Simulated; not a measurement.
# GeO6Li8, a composed functional: a self-consistent calculation at fixed positions

Program: an electronic-structure code (development build), plane waves with its own PAW datasets. The cell is a known structure type with other elements put in, then strained and with its atoms displaced. It was generated, and needn't be a real material.

## Input

Lengths are in Å, energies in eV and positions fractional. Keys for the starting density, mixing and convergence are left out.

```yaml
crystal:
  lattice:
    - [5.356175, 0.000878, -0.012726]
    - [-2.677327, 4.630133, 0.011275]
    - [-0.012468, -3.081713, 5.006326]
  atoms:
    - { symbol: Ge, position: [0.003746, 0.999575, 0.994391] }
    - { symbol: O, position: [0.390757, 0.157686, 0.242228] }
    - { symbol: O, position: [0.090209, 0.477654, 0.231536] }
    - { symbol: O, position: [0.752726, 0.844011, 0.249971] }
    - { symbol: O, position: [0.616233, 0.854329, 0.751507] }
    - { symbol: O, position: [0.89661, 0.500875, 0.741507] }
    - { symbol: O, position: [0.243449, 0.14771, 0.751362] }
    - { symbol: Li, position: [0.361724, 0.709342, 0.053206] }
    - { symbol: Li, position: [0.648117, 0.304691, 0.942416] }
    - { symbol: Li, position: [0.499596, 0.603268, 0.350762] }
    - { symbol: Li, position: [0.75717, 0.256888, 0.362764] }
    - { symbol: Li, position: [0.104481, 0.867092, 0.354757] }
    - { symbol: Li, position: [0.521018, 0.39106, 0.636967] }
    - { symbol: Li, position: [0.23955, 0.757236, 0.648919] }
    - { symbol: Li, position: [0.899254, 0.129384, 0.636661] }
kpoints:
  mp_grid: { grid: [4, 5, 4], shift: [0.5, 0.0, 0.0] }
magnetization:
  spin_polarized: false
scf:
  occupations: { method: fermi_dirac }
  lower_state_search: "off"
hamiltonian:
  pseudopotentials: { kind: paw }
  xc:
    exchange: { pbe: { weight: 1.0, kappa: 0.579, mu: 0.1759 } }
    correlation: { pbe: { weight: 1.0, beta: 0.0569 } }
basis:
  ecutwfc: 420
```

## Result

- Free energy: -9297.3207 eV per cell, -619.8214 eV per atom (its zero depends on the PAW datasets)
- Energy extrapolated to zero smearing: -9297.3207 eV per cell
- Valence electrons: 74
- k-points at the start of the run: 40
- Spin: not polarised

Electrons near each atom are the smooth valence density's integral over a sphere (radii in Å: Ge 1.40, O 0.95, Li 1.40). The spheres may overlap, only waves up to 11 Å⁻¹ are summed, and the values aren't ionic charges.

| Atom | Electrons |
|---|---|
| Ge 1 | 13.13 |
| O 2 | 5.70 |
| O 3 | 5.68 |
| O 4 | 5.71 |
| O 5 | 5.68 |
| O 6 | 5.71 |
| O 7 | 5.71 |
| Li 8 | 3.38 |
| Li 9 | 3.45 |
| Li 10 | 4.68 |
| Li 11 | 4.28 |
| Li 12 | 4.25 |
| Li 13 | 4.49 |
| Li 14 | 4.20 |
| Li 15 | 4.48 |

Long-wave Fourier components of the smooth valence density, as the integral over the cell of the density times exp(-iG·r), in electrons:

| h k l | d, Å | Re | Im |
|---|---|---|---|
| 0 0 1 | 5.010 | 7.94 | 0.42 |
| 1 -1 0 | 4.436 | 9.58 | -0.73 |
| 1 0 0 | 4.427 | 8.76 | 0.66 |
| 0 1 -1 | 4.423 | 8.15 | -0.97 |
| 1 0 -1 | 3.952 | 10.9 | -1.75 |
| 0 1 0 | 3.946 | 10.7 | -0.71 |
| 1 -1 1 | 3.936 | 11.0 | -0.03 |
| 1 -1 -1 | 2.926 | 5.48 | 0.61 |
| 1 0 1 | 2.915 | 5.44 | -0.53 |
| 0 1 -2 | 2.914 | 6.49 | -1.52 |
| 2 -1 0 | 2.678 | -5.11 | -0.10 |
| 1 1 -1 | 2.675 | -4.49 | -0.86 |
| 1 -2 1 | 2.674 | -5.74 | 0.18 |
| 1 0 -2 | 2.526 | 9.76 | -0.04 |

This state isn't known to be the ground state.
